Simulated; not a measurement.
# K2F6RhRu, HSE06: a self-consistent calculation at fixed positions

Program: an electronic-structure code (development build), plane waves with its own PAW datasets. The cell is a known structure type with other elements put in, at an estimated volume. It was generated, and needn't be a real material.

## Input

Lengths are in Å, energies in eV and positions fractional. Keys for the starting density, mixing and convergence are left out.

```yaml
crystal:
  lattice:
    - [0.0, 4.101763, 4.101763]
    - [4.101763, 0.0, 4.101763]
    - [4.101763, 4.101763, 0.0]
  atoms:
    - { symbol: K, position: [0.25, 0.25, 0.25] }
    - { symbol: K, position: [0.75, 0.75, 0.75] }
    - { symbol: F, position: [0.762, 0.238, 0.238] }
    - { symbol: F, position: [0.238, 0.762, 0.238] }
    - { symbol: F, position: [0.238, 0.762, 0.762] }
    - { symbol: F, position: [0.762, 0.238, 0.762] }
    - { symbol: F, position: [0.238, 0.238, 0.762] }
    - { symbol: F, position: [0.762, 0.762, 0.238] }
    - { symbol: Rh, position: [0.0, 0.0, 0.0] }
    - { symbol: Ru, position: [0.5, 0.5, 0.5] }
kpoints:
  mp_grid: { grid: [2, 2, 2], shift: [0, 0, 0] }
magnetization:
  spin_polarized: false
scf:
  occupations: { method: fermi_dirac, width: 0.0265 }
hamiltonian:
  pseudopotentials: { kind: paw }
  xc: hse06
basis:
  ecutwfc: 420
```

## Result

The hybrid ran on the mesh above. Its free energy and density were then corrected to a 4×4×4 mesh, by adding the change that a PBE run showed between the two meshes.

- Free energy: -20212.1807 eV per cell, -2021.2181 eV per atom (its zero depends on the PAW datasets)
- Valence electrons: 93
- k-points at the start of the run: 3
- Spin: not polarised

Electrons near each atom are the smooth valence density's integral over a sphere (radii in Å: K 1.40, F 0.96, Rh 1.40, Ru 1.40). The spheres may overlap, only waves up to 11 Å⁻¹ are summed, and the values aren't ionic charges.

| Atom | Electrons |
|---|---|
| K 1 | 7.83 |
| K 2 | 7.83 |
| F 3 | 6.79 |
| F 4 | 6.79 |
| F 5 | 6.79 |
| F 6 | 6.79 |
| F 7 | 6.79 |
| F 8 | 6.79 |
| Rh 9 | 16.94 |
| Ru 10 | 14.98 |

Long-wave Fourier components of the smooth valence density, as its integral over the cell times exp(-iG·r), in electrons:

| h k l | d, Å | Re | Im |
|---|---|---|---|
| 0 0 1 | 4.736 | 3.81 | 0.00 |
| 0 1 0 | 4.736 | 3.81 | 0.00 |
| 1 0 0 | 4.736 | 3.81 | 0.00 |
| 1 1 1 | 4.736 | 3.81 | 0.00 |
| 0 1 1 | 4.102 | 24.8 | 0.00 |
| 1 0 1 | 4.102 | 24.8 | 0.00 |
| 1 1 0 | 4.102 | 24.8 | 0.00 |
| 0 1 -1 | 2.900 | 18.9 | 0.00 |
| 1 0 -1 | 2.900 | 18.9 | 0.00 |
| 1 1 2 | 2.900 | 18.9 | 0.00 |
| 1 -1 0 | 2.900 | 18.9 | 0.00 |
| 1 2 1 | 2.900 | 18.9 | 0.00 |
| 2 1 1 | 2.900 | 18.9 | 0.00 |
| 0 1 2 | 2.474 | 0.20 | 0.00 |

This state isn't known to be the ground state.
